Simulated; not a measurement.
# Cs4F8O2Te2, a composed functional: a self-consistent calculation at fixed positions

Program: an electronic-structure code (development build), plane waves with its own PAW datasets. The cell is strained, with displaced atoms. It was generated, and needn't be a real material.

## Input

Lengths are in Å, energies in eV and positions fractional. Keys for the starting density, mixing and convergence are left out.

```yaml
crystal:
  lattice:
    - [6.681882, 0.038313, 0.001031]
    - [3.29905, -7.219854, 0.100779]
    - [-0.001105, 0.098219, -7.111678]
  atoms:
    - { symbol: Cs, position: [0.566722, 0.870812, 0.746407] }
    - { symbol: Cs, position: [0.435913, 0.124794, 0.254705] }
    - { symbol: F, position: [0.113247, 0.214808, 0.955216] }
    - { symbol: F, position: [0.892414, 0.782279, 0.450047] }
    - { symbol: F, position: [0.327557, 0.794998, 0.053523] }
    - { symbol: F, position: [0.66904, 0.212334, 0.541172] }
    - { symbol: F, position: [0.896675, 0.783752, 0.054955] }
    - { symbol: F, position: [0.115702, 0.209838, 0.550752] }
    - { symbol: F, position: [0.663021, 0.219326, 0.947703] }
    - { symbol: F, position: [0.329109, 0.788884, 0.452232] }
    - { symbol: Cs, position: [0.246649, 0.512198, 0.753236] }
    - { symbol: Cs, position: [0.761311, 0.484046, 0.248217] }
    - { symbol: O, position: [0.774588, 0.449641, 0.74394] }
    - { symbol: O, position: [0.226372, 0.545421, 0.245285] }
    - { symbol: Te, position: [0.891792, 0.216914, 0.748195] }
    - { symbol: Te, position: [0.116128, 0.783905, 0.251525] }
kpoints:
  mp_grid: { grid: [3, 3, 3], shift: [0.5, 0.0, 0.0] }
magnetization:
  spin_polarized: false
scf:
  occupations: { method: fermi_dirac }
  lower_state_search: "off"
hamiltonian:
  pseudopotentials: { kind: paw }
  xc: { exchange: rpw86, correlation: lda }
basis:
  ecutwfc: 420
```

## Result

- Free energy: -45105.1947 eV per cell, -2819.0747 eV per atom (its zero depends on the PAW datasets)
- Energy extrapolated to zero smearing: -45105.1947 eV per cell
- Valence electrons: 136
- k-points at the start of the run: 14
- Spin: not polarised

Electrons near each atom are the smooth valence density's integral over a sphere (radii in Å: Cs 1.40, F 0.96, O 0.95, Te 1.40). The spheres may overlap, only waves up to 11 Å⁻¹ are summed, and the values aren't ionic charges.

| Atom | Electrons |
|---|---|
| Cs 1 | 6.69 |
| Cs 2 | 6.70 |
| F 3 | 6.72 |
| F 4 | 6.74 |
| F 5 | 6.74 |
| F 6 | 6.72 |
| F 7 | 6.74 |
| F 8 | 6.74 |
| F 9 | 6.73 |
| F 10 | 6.75 |
| Cs 11 | 6.68 |
| Cs 12 | 6.68 |
| O 13 | 5.89 |
| O 14 | 5.84 |
| Te 15 | 14.88 |
| Te 16 | 14.87 |

Long-wave Fourier components of the smooth valence density, as its integral over the cell times exp(-iG·r), in electrons:

| h k l | d, Å | Re | Im |
|---|---|---|---|
| 0 1 0 | 7.237 | 2.89 | -0.30 |
| 0 0 1 | 7.110 | -0.70 | -0.74 |
| 1 0 0 | 6.093 | 18.2 | -1.23 |
| 1 1 0 | 6.040 | 18.7 | -0.54 |
| 0 1 -1 | 5.143 | -34.6 | 0.26 |
| 0 1 1 | 5.003 | 33.1 | -0.48 |
| 1 0 1 | 4.652 | -21.5 | -1.00 |
| 1 1 -1 | 4.631 | -20.7 | 0.45 |
| 1 0 -1 | 4.601 | 21.8 | -0.54 |
| 1 1 1 | 4.576 | 20.5 | 0.02 |
| 1 -1 0 | 3.933 | -23.5 | -1.42 |
| 1 2 0 | 3.890 | -21.6 | -0.61 |
| 0 2 0 | 3.618 | -45.3 | 0.94 |
| 0 0 2 | 3.555 | -8.08 | -0.89 |

This state isn't known to be the ground state.
